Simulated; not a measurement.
# Be7B2, PBE: a self-consistent calculation at fixed positions

Program: an electronic-structure code (development build), plane waves with its own PAW datasets. The cell is a crystal's, with a point defect. It was generated, and needn't be a real material.

## Input

Lengths are in Å, energies in eV and positions fractional. Keys for the starting density, mixing and convergence are left out.

```yaml
crystal:
  lattice:
    - [3.423066, -0.043579, 0.00492]
    - [-0.043579, 3.481457, 0.005503]
    - [0.010295, 0.011517, 7.178452]
  atoms:
    - { symbol: Be, position: [0.514522, 0.522761, 0.015683] }
    - { symbol: Be, position: [0.99993, 0.488615, 0.479118] }
    - { symbol: Be, position: [0.498669, 0.010526, 0.512141] }
    - { symbol: B, position: [0.966459, 0.490595, 0.165909] }
    - { symbol: B, position: [0.483502, 0.997117, 0.833131] }
    - { symbol: Be, position: [0.012765, 0.006477, 0.298857] }
    - { symbol: Be, position: [0.509244, 0.513341, 0.292068] }
    - { symbol: Be, position: [0.483616, 0.492513, 0.695223] }
    - { symbol: Be, position: [0.010693, 0.995906, 0.687853] }
kpoints:
  mp_grid: { grid: [5, 5, 3], shift: [0.5, 0.0, 0.5] }
magnetization:
  spin_polarized: false
scf:
  occupations: { method: fermi_dirac }
  lower_state_search: "off"
hamiltonian:
  pseudopotentials: { kind: paw }
  xc: pbe
basis:
  ecutwfc: 420
```

## Result

- Free energy: -958.1840 eV per cell, -106.4649 eV per atom (its zero depends on the PAW datasets)
- Energy extrapolated to zero smearing: -958.1518 eV per cell
- Valence electrons: 20
- k-points at the start of the run: 38
- Spin: not polarised

Electrons near each atom are the smooth valence density's integral over a sphere (radii in Å: Be 1.31, B 1.15). The spheres may overlap, only waves up to 11 Å⁻¹ are summed, and the values aren't ionic charges.

| Atom | Electrons |
|---|---|
| Be 1 | 2.10 |
| Be 2 | 2.28 |
| Be 3 | 2.28 |
| B 4 | 2.91 |
| B 5 | 2.73 |
| Be 6 | 2.25 |
| Be 7 | 2.53 |
| Be 8 | 2.30 |
| Be 9 | 2.29 |

Long-wave Fourier components of the smooth valence density, as its integral over the cell times exp(-iG·r), in electrons:

| h k l | d, Å | Re | Im |
|---|---|---|---|
| 0 0 1 | 7.178 | -1.00 | -0.33 |
| 0 0 2 | 3.589 | -2.00 | -0.35 |
| 0 1 0 | 3.481 | -0.81 | -0.07 |
| 1 0 0 | 3.422 | -0.74 | 0.11 |
| 0 1 1 | 3.136 | -0.78 | 3.05 |
| 0 1 -1 | 3.128 | -0.67 | -2.70 |
| 1 0 1 | 3.093 | -0.06 | -2.36 |
| 1 0 -1 | 3.086 | -1.18 | 2.78 |
| 0 1 2 | 2.503 | -0.22 | 1.59 |
| 0 1 -2 | 2.495 | -0.05 | -1.54 |
| 1 0 2 | 2.480 | 0.12 | -1.30 |
| 1 0 -2 | 2.473 | -0.38 | 1.31 |
| 1 -1 0 | 2.472 | -0.92 | -0.27 |
| 1 1 0 | 2.410 | -0.90 | -0.54 |

This state isn't known to be the ground state.
